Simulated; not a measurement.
# Li4Y4O8, a composed functional: a self-consistent calculation at fixed positions

Program: an electronic-structure code (development build), plane waves with its own PAW datasets. The cell is strained, with displaced atoms. It was generated, and needn't be a real material.

## Input

Lengths are in Å, energies in eV and positions fractional. Keys for the starting density, mixing and convergence are left out.

```yaml
crystal:
  lattice:
    - [6.200604, -0.148856, -0.03353]
    - [-0.150437, 6.303078, 0.078866]
    - [-3.060907, 0.142157, 5.348344]
  atoms:
    - { symbol: Li, position: [0.252139, 0.625503, 0.998591] }
    - { symbol: Li, position: [0.756204, 0.133454, 0.499396] }
    - { symbol: Li, position: [0.753104, 0.365493, 0.00359] }
    - { symbol: Li, position: [0.251766, 0.878661, 0.498419] }
    - { symbol: "Y", position: [0.246666, 0.123829, 0.00011] }
    - { symbol: "Y", position: [0.745769, 0.621249, 0.492424] }
    - { symbol: "Y", position: [0.756087, 0.877178, 0.00689] }
    - { symbol: "Y", position: [0.254862, 0.372044, 0.502571] }
    - { symbol: O, position: [0.003113, 0.149697, 0.203271] }
    - { symbol: O, position: [0.009462, 0.649824, 0.305078] }
    - { symbol: O, position: [0.005527, 0.856842, 0.80352] }
    - { symbol: O, position: [0.999465, 0.347465, 0.693954] }
    - { symbol: O, position: [0.443213, 0.100959, 0.74713] }
    - { symbol: O, position: [0.55244, 0.597512, 0.75808] }
    - { symbol: O, position: [0.546515, 0.903789, 0.248303] }
    - { symbol: O, position: [0.443059, 0.39507, 0.242238] }
kpoints:
  mp_grid: { grid: [4, 3, 4], shift: [0.5, 0.5, 0.0] }
magnetization:
  spin_polarized: false
scf:
  occupations: { method: gaussian, width: 0.2516 }
  lower_state_search: "off"
hamiltonian:
  pseudopotentials: { kind: paw }
  xc: { exchange: { rpw86: 0.38, pbe: 0.62 }, correlation: vwn5 }
basis:
  ecutwfc: 420
```

## Result

- Free energy: -21111.0281 eV per cell, -1319.4393 eV per atom (its zero depends on the PAW datasets)
- Energy extrapolated to zero smearing: -21111.0281 eV per cell
- Valence electrons: 104
- k-points at the start of the run: 24
- Spin: not polarised

Electrons near each atom are the smooth valence density's integral over a sphere (radii in Å: Li 1.40, Y 1.40, O 0.95). The spheres may overlap, only waves up to 11 Å⁻¹ are summed, and the values aren't ionic charges.

| Atom | Electrons |
|---|---|
| Li 1 | 2.99 |
| Li 2 | 3.09 |
| Li 3 | 3.02 |
| Li 4 | 3.07 |
| Y 5 | 9.15 |
| Y 6 | 9.01 |
| Y 7 | 9.05 |
| Y 8 | 9.12 |
| O 9 | 5.76 |
| O 10 | 5.74 |
| O 11 | 5.74 |
| O 12 | 5.75 |
| O 13 | 5.74 |
| O 14 | 5.73 |
| O 15 | 5.74 |
| O 16 | 5.75 |

Long-wave Fourier components of the smooth valence density, as the integral over the cell of the density times exp(-iG·r), in electrons:

| h k l | d, Å | Re | Im |
|---|---|---|---|
| 0 1 0 | 6.296 | 0.57 | -1.10 |
| 1 0 0 | 5.363 | 1.43 | -1.17 |
| 1 0 -1 | 5.350 | -0.44 | 0.09 |
| 0 0 1 | 5.330 | 0.16 | -0.74 |
| 1 -1 -1 | 4.190 | -1.05 | -0.16 |
| 1 -1 0 | 4.142 | 18.2 | -0.39 |
| 0 1 1 | 4.120 | 18.2 | 0.38 |
| 1 1 0 | 4.026 | -16.4 | -0.38 |
| 0 1 -1 | 4.019 | 17.0 | 0.57 |
| 1 1 -1 | 3.972 | -1.48 | -0.26 |
| 0 2 0 | 3.148 | 0.23 | 0.09 |
| 2 0 -1 | 3.098 | 0.17 | -0.20 |
| 1 0 1 | 3.086 | 0.13 | 0.03 |
| 1 0 -2 | 3.079 | 3.30 | 0.28 |

This state isn't known to be the ground state.
